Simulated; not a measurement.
# Sn8Pd2, PBE: a self-consistent calculation at fixed positions

Program: an electronic-structure code (development build), plane waves with its own PAW datasets. The cell is a known structure type with other elements put in, then strained and with its atoms displaced. It was generated, and needn't be a real material.

## Input

Lengths are in Å, energies in eV and positions fractional. Keys for the starting density, mixing and convergence are left out.

```yaml
crystal:
  lattice:
    - [-6.186939, -0.025614, 0.039338]
    - [-0.025629, -6.275741, -0.085805]
    - [-0.022542, 3.214946, 5.700677]
  atoms:
    - { symbol: Sn, position: [0.839332, 0.756067, 0.21291] }
    - { symbol: Sn, position: [0.153336, 0.477105, 0.240642] }
    - { symbol: Sn, position: [0.682563, 0.294039, 0.25142] }
    - { symbol: Sn, position: [0.389543, 0.949576, 0.219166] }
    - { symbol: Pd, position: [0.031117, 0.987593, 0.96806] }
    - { symbol: Pd, position: [0.483444, 0.515206, 0.035878] }
    - { symbol: Sn, position: [0.70338, 0.7158, 0.730396] }
    - { symbol: Sn, position: [0.322962, 0.06072, 0.776226] }
    - { symbol: Sn, position: [0.873354, 0.220697, 0.745405] }
    - { symbol: Sn, position: [0.176795, 0.519262, 0.733882] }
kpoints:
  mp_grid: { grid: [3, 4, 3], shift: [0.5, 0.0, 0.0] }
magnetization:
  spin_polarized: false
scf:
  occupations: { method: fermi_dirac }
  lower_state_search: "off"
hamiltonian:
  pseudopotentials: { kind: paw }
  xc: pbe
basis:
  ecutwfc: 420
```

## Result

- Free energy: -62138.4835 eV per cell, -6213.8483 eV per atom (its zero depends on the PAW datasets)
- Energy extrapolated to zero smearing: -62138.4234 eV per cell
- Valence electrons: 148
- k-points at the start of the run: 19
- Spin: not polarised

Electrons near each atom are the smooth valence density's integral over a sphere (radii in Å: Sn 1.40, Pd 1.40). The spheres may overlap, only waves up to 11 Å⁻¹ are summed, and the values aren't ionic charges.

| Atom | Electrons |
|---|---|
| Sn 1 | 12.39 |
| Sn 2 | 12.42 |
| Sn 3 | 12.33 |
| Sn 4 | 12.40 |
| Pd 5 | 17.69 |
| Pd 6 | 17.71 |
| Sn 7 | 12.27 |
| Sn 8 | 12.45 |
| Sn 9 | 12.34 |
| Sn 10 | 12.35 |

Long-wave Fourier components of the smooth valence density, as its integral over the cell times exp(-iG·r), in electrons:

| h k l | d, Å | Re | Im |
|---|---|---|---|
| 1 0 0 | 6.186 | 3.79 | -2.70 |
| 0 0 1 | 5.656 | 35.3 | -0.15 |
| 0 1 -1 | 5.551 | -0.28 | -4.71 |
| 0 1 0 | 5.424 | -4.21 | 2.08 |
| 1 0 1 | 4.201 | 3.30 | 5.04 |
| 1 0 -1 | 4.148 | -5.33 | -17.0 |
| 1 1 -1 | 4.134 | 9.94 | -1.51 |
| 1 -1 1 | 4.129 | 14.0 | 5.33 |
| 1 1 0 | 4.106 | 6.16 | -3.28 |
| 1 -1 0 | 4.051 | 12.4 | 0.20 |
| 0 1 -2 | 3.272 | -3.65 | -9.05 |
| 0 1 1 | 3.193 | 7.40 | 10.0 |
| 0 2 -1 | 3.137 | -1.25 | 1.55 |
| 2 0 0 | 3.093 | -5.01 | 3.26 |

This state isn't known to be the ground state.
